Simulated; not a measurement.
# IYbBi2O4, PBE: a self-consistent calculation at fixed positions

Program: an electronic-structure code (development build), plane waves with its own PAW datasets. The cell matches entry 1526555 of the Crystallography Open Database, at 0.982 times its volume per atom.

## Input

Lengths are in Å, energies in eV and positions fractional. Keys for the starting density, mixing and convergence are left out.

```yaml
crystal:
  lattice:
    - [3.851328, 0.0, 0.0]
    - [0.0, 3.851328, 0.0]
    - [0.0, 0.0, 9.489672]
  atoms:
    - { symbol: I, position: [0.0, 0.0, 0.5] }
    - { symbol: Yb, position: [0.0, 0.0, 0.0] }
    - { symbol: Bi, position: [0.5, 0.5, 0.7429] }
    - { symbol: Bi, position: [0.5, 0.5, 0.2571] }
    - { symbol: O, position: [0.5, 0.0, 0.862] }
    - { symbol: O, position: [0.0, 0.5, 0.862] }
    - { symbol: O, position: [0.5, 0.0, 0.138] }
    - { symbol: O, position: [0.0, 0.5, 0.138] }
kpoints:
  mp_grid: { grid: [5, 5, 2], shift: [0.0, 0.0, 0.5] }
magnetization:
  spin_polarized: false
scf:
  occupations: { method: fermi_dirac }
  lower_state_search: "off"
hamiltonian:
  pseudopotentials: { kind: paw }
  xc: pbe
basis:
  ecutwfc: 420
```

## Result

- Free energy: -48374.2734 eV per cell, -6046.7842 eV per atom (its zero depends on the PAW datasets)
- Energy extrapolated to zero smearing: -48374.1426 eV per cell
- Valence electrons: 95
- k-points at the start of the run: 6
- Spin: not polarised

Electrons near each atom are the smooth valence density's integral over a sphere (radii in Å: I 1.40, Yb 1.40, Bi 1.40, O 0.95). The spheres may overlap, only waves up to 11 Å⁻¹ are summed, and the values aren't ionic charges.

| Atom | Electrons |
|---|---|
| I 1 | 15.14 |
| Yb 2 | 22.14 |
| Bi 3 | 12.76 |
| Bi 4 | 12.76 |
| O 5 | 5.70 |
| O 6 | 5.70 |
| O 7 | 5.70 |
| O 8 | 5.70 |

Long-wave Fourier components of the smooth valence density, as its integral over the cell times exp(-iG·r), in electrons:

| h k l | d, Å | Re | Im |
|---|---|---|---|
| 0 0 1 | 9.490 | 20.7 | 0.00 |
| 0 0 2 | 4.745 | 7.97 | 0.00 |
| 0 1 0 | 3.851 | 11.3 | 0.00 |
| 1 0 0 | 3.851 | 11.3 | 0.00 |
| 0 1 1 | 3.569 | 7.31 | 0.00 |
| 0 1 -1 | 3.569 | 7.31 | 0.00 |
| 1 0 1 | 3.569 | 7.31 | 0.00 |
| 1 0 -1 | 3.569 | 7.31 | 0.00 |
| 0 0 3 | 3.163 | -7.47 | 0.00 |
| 0 1 2 | 2.990 | 42.0 | 0.00 |
| 0 1 -2 | 2.990 | 42.0 | 0.00 |
| 1 0 2 | 2.990 | 42.0 | 0.00 |
| 1 0 -2 | 2.990 | 42.0 | 0.00 |
| 1 1 0 | 2.723 | 21.8 | 0.00 |

This state isn't known to be the ground state.
